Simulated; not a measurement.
# AgEr, a composed functional: a self-consistent calculation at fixed positions

Program: an electronic-structure code (development build), plane waves with its own PAW datasets. The cell is a known structure type with other elements put in, at an estimated volume. It was generated, and needn't be a real material.

## Input

Lengths are in Å, energies in eV and positions fractional. Keys for the starting density, mixing and convergence are left out.

```yaml
crystal:
  lattice:
    - [3.650378, 0.0, 0.0]
    - [0.0, 3.650378, 0.0]
    - [0.0, 0.0, 3.650378]
  atoms:
    - { symbol: Ag, position: [0.0, 0.0, 0.0] }
    - { symbol: Er, position: [0.5, 0.5, 0.5] }
kpoints:
  mp_grid: { grid: [3, 3, 3], shift: [0, 0, 0] }
magnetization:
  spin_polarized: false
scf:
  occupations: { method: fermi_dirac, width: 0.0385 }
hamiltonian:
  pseudopotentials: { kind: paw }
  xc:
    exchange: pbe
    correlation: pbe
    exx: { coeff: 0.18, omega: 0.325 }
basis:
  ecutwfc: 420
```

## Result

The hybrid ran on the mesh above. Its free energy and density were then corrected to a 5×5×5 mesh, by adding the change that a PBE run showed between the two meshes.

- Free energy: -19677.6347 eV per cell, -9838.8174 eV per atom (its zero depends on the PAW datasets)
- Valence electrons: 41
- Spin: not polarised

Electrons near each atom are the smooth valence density's integral over a sphere (radii in Å: Ag 1.40, Er 1.40). The spheres may overlap, only waves up to 11 Å⁻¹ are summed, and the values aren't ionic charges.

| Atom | Electrons |
|---|---|
| Ag 1 | 18.15 |
| Er 2 | 20.01 |

Long-wave Fourier components of the smooth valence density, as its integral over the cell times exp(-iG·r), in electrons:

| h k l | d, Å | Re | Im |
|---|---|---|---|
| 0 0 1 | 3.650 | -1.95 | 0.00 |
| 0 1 0 | 3.650 | -1.97 | 0.00 |
| 1 0 0 | 3.650 | -1.95 | 0.00 |
| 0 1 1 | 2.581 | 24.3 | 0.00 |
| 0 1 -1 | 2.581 | 24.3 | 0.00 |
| 1 0 1 | 2.581 | 24.3 | 0.00 |
| 1 0 -1 | 2.581 | 24.3 | 0.00 |
| 1 1 0 | 2.581 | 24.3 | 0.00 |
| 1 -1 0 | 2.581 | 24.3 | 0.00 |
| 1 1 1 | 2.107 | -2.10 | 0.00 |
| 1 1 -1 | 2.107 | -2.10 | 0.00 |
| 1 -1 1 | 2.107 | -2.10 | 0.00 |
| 1 -1 -1 | 2.107 | -2.10 | 0.00 |
| 0 0 2 | 1.825 | 16.5 | 0.00 |

A later search on this cell and these settings reached a lower state, so the state above isn't the ground state.
